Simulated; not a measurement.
# Cu2O4Ga2, PBE +U with spin-orbit coupling: a self-consistent calculation at fixed positions

Program: an electronic-structure code (development build), plane waves with its own PAW datasets. The cell is strained, with displaced atoms. It was generated, and needn't be a real material.

## Input

Lengths are in Å, energies in eV and positions fractional. Keys for the starting density, mixing and convergence are left out.

```yaml
crystal:
  lattice:
    - [1.515079, 2.619464, -0.003432]
    - [-1.524161, 2.624707, -0.009602]
    - [0.023444, -0.028595, 11.504027]
  atoms:
    - { symbol: Cu, position: [0.397201, 0.286375, 0.243224], spin: 1, spin_axis: [0.00204, -0.00249, 0.99999] }
    - { symbol: Cu, position: [0.601626, 0.681089, 0.767801], spin: 1, spin_axis: [0.00204, -0.00249, 0.99999] }
    - { symbol: O, position: [0.346852, 0.2962, 0.087656] }
    - { symbol: O, position: [0.667274, 0.672903, 0.613595] }
    - { symbol: O, position: [0.321033, 0.300984, 0.405068] }
    - { symbol: O, position: [0.64197, 0.70367, 0.909584] }
    - { symbol: Ga, position: [0.014693, 0.008191, 0.003963] }
    - { symbol: Ga, position: [0.013755, 0.037299, 0.49346] }
kpoints:
  mp_grid: { grid: [7, 7, 2], shift: [0.5, 0.5, 0.0] }
magnetization:
  noncollinear: true
  spin_orbit: true
scf:
  occupations: { method: fermi_dirac }
hamiltonian:
  pseudopotentials: { kind: paw_fr }
  xc: pbe
  hubbard:
    projectors: all-electron-ortho-atomic
    sites: [{ species: Cu, l: d, u_eff: 2.17 }]
basis:
  ecutwfc: 420
```

## Result

- Free energy: -23085.1243 eV per cell, -2885.6405 eV per atom (its zero depends on the PAW datasets)
- Energy extrapolated to zero smearing: -23085.1150 eV per cell
- Valence electrons: 88
- k-points at the start of the run: 98
- Spin: spinor wavefunctions, with every site's spin moment under 0.01 μB

Electrons near each atom are the smooth valence density's integral over a sphere (radii in Å: Cu 1.40, O 0.95, Ga 1.40). The spheres may overlap, only waves up to 11 Å⁻¹ are summed, and the values aren't ionic charges.

| Atom | Electrons |
|---|---|
| Cu 1 | 19.05 |
| Cu 2 | 19.75 |
| O 3 | 5.80 |
| O 4 | 5.63 |
| O 5 | 5.74 |
| O 6 | 5.88 |
| Ga 7 | 12.79 |
| Ga 8 | 12.45 |

Eigenvalues of the Hubbard occupation matrices (spin and orbital together):

- Cu 1 3d: 0.87 0.87 0.99 0.99 0.99 0.99 1.00 1.00 1.00 1.00
- Cu 2 3d: 0.85 0.85 0.99 0.99 0.99 0.99 0.99 0.99 1.00 1.00

Long-wave Fourier components of the smooth valence density, as the integral over the cell of the density times exp(-iG·r), in electrons:

| h k l | d, Å | Re | Im |
|---|---|---|---|
| 0 0 1 | 11.504 | 3.51 | -0.23 |
| 0 0 2 | 5.752 | -4.01 | 2.44 |
| 0 0 3 | 3.835 | -4.47 | -1.84 |
| 0 0 4 | 2.876 | 31.7 | -1.67 |
| 0 1 0 | 2.634 | 2.21 | -3.58 |
| 1 0 0 | 2.626 | -13.8 | -1.92 |
| 1 1 0 | 2.622 | -2.04 | -5.44 |
| 0 1 -1 | 2.570 | 33.7 | 6.35 |
| 0 1 1 | 2.564 | -33.7 | -0.87 |
| 1 0 1 | 2.560 | -26.5 | -0.29 |
| 1 1 -1 | 2.559 | -32.5 | -1.94 |
| 1 0 -1 | 2.559 | 20.9 | 1.71 |
| 1 1 1 | 2.554 | 32.0 | 3.10 |
| 0 1 -2 | 2.400 | 25.6 | -1.94 |

This state isn't known to be the ground state.
